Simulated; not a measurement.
# FeC2F2S2, a composed functional: a self-consistent calculation at fixed positions

Program: an electronic-structure code (development build), plane waves with its own PAW datasets. The cell is a known structure type with other elements put in, then strained and with its atoms displaced. It was generated, and needn't be a real material.

## Input

Lengths are in Å, energies in eV and positions fractional. Keys for the starting density, mixing and convergence are left out.

```yaml
crystal:
  lattice:
    - [-0.007976, 3.952347, -0.01602]
    - [5.434722, -1.987503, 0.012325]
    - [1.630361, 0.02209, -5.962636]
  atoms:
    - { symbol: Fe, position: [0.00786, 0.015179, 0.019796] }
    - { symbol: C, position: [0.698401, 0.513183, 0.784395] }
    - { symbol: C, position: [0.222916, 0.465008, 0.222973] }
    - { symbol: F, position: [0.865688, 0.728285, 0.825883] }
    - { symbol: F, position: [0.15393, 0.280764, 0.187607] }
    - { symbol: S, position: [0.599232, 0.223586, 0.729079] }
    - { symbol: S, position: [0.402198, 0.791777, 0.252912] }
kpoints:
  mp_grid: { grid: [5, 4, 3], shift: [0.0, 0.0, 0.0] }
magnetization:
  spin_polarized: false
scf:
  occupations: { method: tetrahedron }
  lower_state_search: "off"
hamiltonian:
  pseudopotentials: { kind: paw }
  xc:
    exchange: { pbe: { weight: 1.0, kappa: 0.581, mu: 0.1425 } }
    correlation: { pbe: { weight: 1.0, beta: 0.0878 } }
basis:
  ecutwfc: 420
```

## Result

- Free energy: -8286.8728 eV per cell, -1183.8390 eV per atom (its zero depends on the PAW datasets)
- Valence electrons: 50
- k-points at the start of the run: 31
- Spin: not polarised

Electrons near each atom are the smooth valence density's integral over a sphere (radii in Å: Fe 1.40, C 1.06, F 0.96, S 1.32). The spheres may overlap, only waves up to 11 Å⁻¹ are summed, and the values aren't ionic charges.

| Atom | Electrons |
|---|---|
| Fe 1 | 15.40 |
| C 2 | 4.50 |
| C 3 | 5.61 |
| F 4 | 6.87 |
| F 5 | 7.18 |
| S 6 | 5.40 |
| S 7 | 5.27 |

Long-wave Fourier components of the smooth valence density, as its integral over the cell times exp(-iG·r), in electrons:

| h k l | d, Å | Re | Im |
|---|---|---|---|
| 0 0 1 | 5.964 | 20.4 | -2.02 |
| 0 1 0 | 5.239 | 7.44 | -1.69 |
| 0 1 1 | 4.578 | 7.73 | -2.17 |
| 1 -1 0 | 3.705 | 16.6 | 0.34 |
| 1 0 0 | 3.691 | 13.7 | -1.11 |
| 0 1 -1 | 3.506 | 15.1 | 1.18 |
| 1 0 1 | 3.289 | -0.77 | -2.84 |
| 1 -1 -1 | 3.275 | -0.20 | 0.97 |
| 1 -1 1 | 3.034 | 29.4 | -0.52 |
| 1 0 -1 | 3.006 | 28.7 | 1.71 |
| 0 0 2 | 2.982 | -4.55 | -2.55 |
| 0 1 2 | 2.946 | 6.12 | -3.23 |
| 0 2 1 | 2.671 | 12.6 | -3.24 |
| 1 -2 0 | 2.625 | 2.99 | 1.48 |

This state isn't known to be the ground state.
